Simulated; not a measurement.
# Cm2As2, PBE: a self-consistent calculation at fixed positions

Program: an electronic-structure code (development build), plane waves with its own PAW datasets. The cell is strained, with displaced atoms. It was generated, and needn't be a real material.

## Input

Lengths are in Å, energies in eV and positions fractional. Keys for the starting density, mixing and convergence are left out.

```yaml
crystal:
  lattice:
    - [-2.900765, -0.006436, 2.934306]
    - [2.910889, -0.019628, 2.94443]
    - [-0.013192, 6.00281, -0.026064]
  atoms:
    - { symbol: Cm, position: [0.027212, 0.015514, 0.508398] }
    - { symbol: Cm, position: [0.522305, 0.561842, 0.026867] }
    - { symbol: As, position: [0.010448, 0.911209, 0.000389] }
    - { symbol: As, position: [0.548064, 0.372487, 0.482944] }
kpoints:
  mp_grid: { grid: [4, 4, 3], shift: [0.0, 0.5, 0.5] }
magnetization:
  spin_polarized: false
scf:
  occupations: { method: fermi_dirac }
  lower_state_search: "off"
hamiltonian:
  pseudopotentials: { kind: paw }
  xc: pbe
basis:
  ecutwfc: 420
```

## Result

- Free energy: -42094.8788 eV per cell, -10523.7197 eV per atom (its zero depends on the PAW datasets)
- Energy extrapolated to zero smearing: -42094.2382 eV per cell
- Valence electrons: 66
- k-points at the start of the run: 24
- Spin: not polarised

Electrons near each atom are the smooth valence density's integral over a sphere (radii in Å: Cm 1.40, As 1.40). The spheres may overlap, only waves up to 11 Å⁻¹ are summed, and the values aren't ionic charges.

| Atom | Electrons |
|---|---|
| Cm 1 | 15.61 |
| Cm 2 | 15.62 |
| As 3 | 14.38 |
| As 4 | 14.37 |

Long-wave Fourier components of the smooth valence density, as its integral over the cell times exp(-iG·r), in electrons:

| h k l | d, Å | Re | Im |
|---|---|---|---|
| 0 0 1 | 6.003 | -0.11 | -3.22 |
| 0 1 0 | 4.140 | 2.72 | 1.25 |
| 1 0 0 | 4.126 | 0.48 | 2.43 |
| 0 1 -1 | 3.423 | -3.78 | 15.8 |
| 1 0 -1 | 3.405 | -0.63 | -4.10 |
| 1 0 1 | 3.395 | 0.78 | 2.82 |
| 0 1 1 | 3.393 | -3.85 | 21.9 |
| 0 0 2 | 3.001 | 38.7 | -2.07 |
| 1 1 0 | 2.939 | 34.6 | 2.31 |
| 1 -1 0 | 2.906 | 30.6 | -13.0 |
| 1 1 -1 | 2.649 | -0.78 | -0.27 |
| 1 1 1 | 2.631 | -0.99 | -3.63 |
| 1 -1 1 | 2.620 | 2.50 | 3.95 |
| 1 -1 -1 | 2.611 | 3.52 | 6.71 |

This state isn't known to be the ground state.
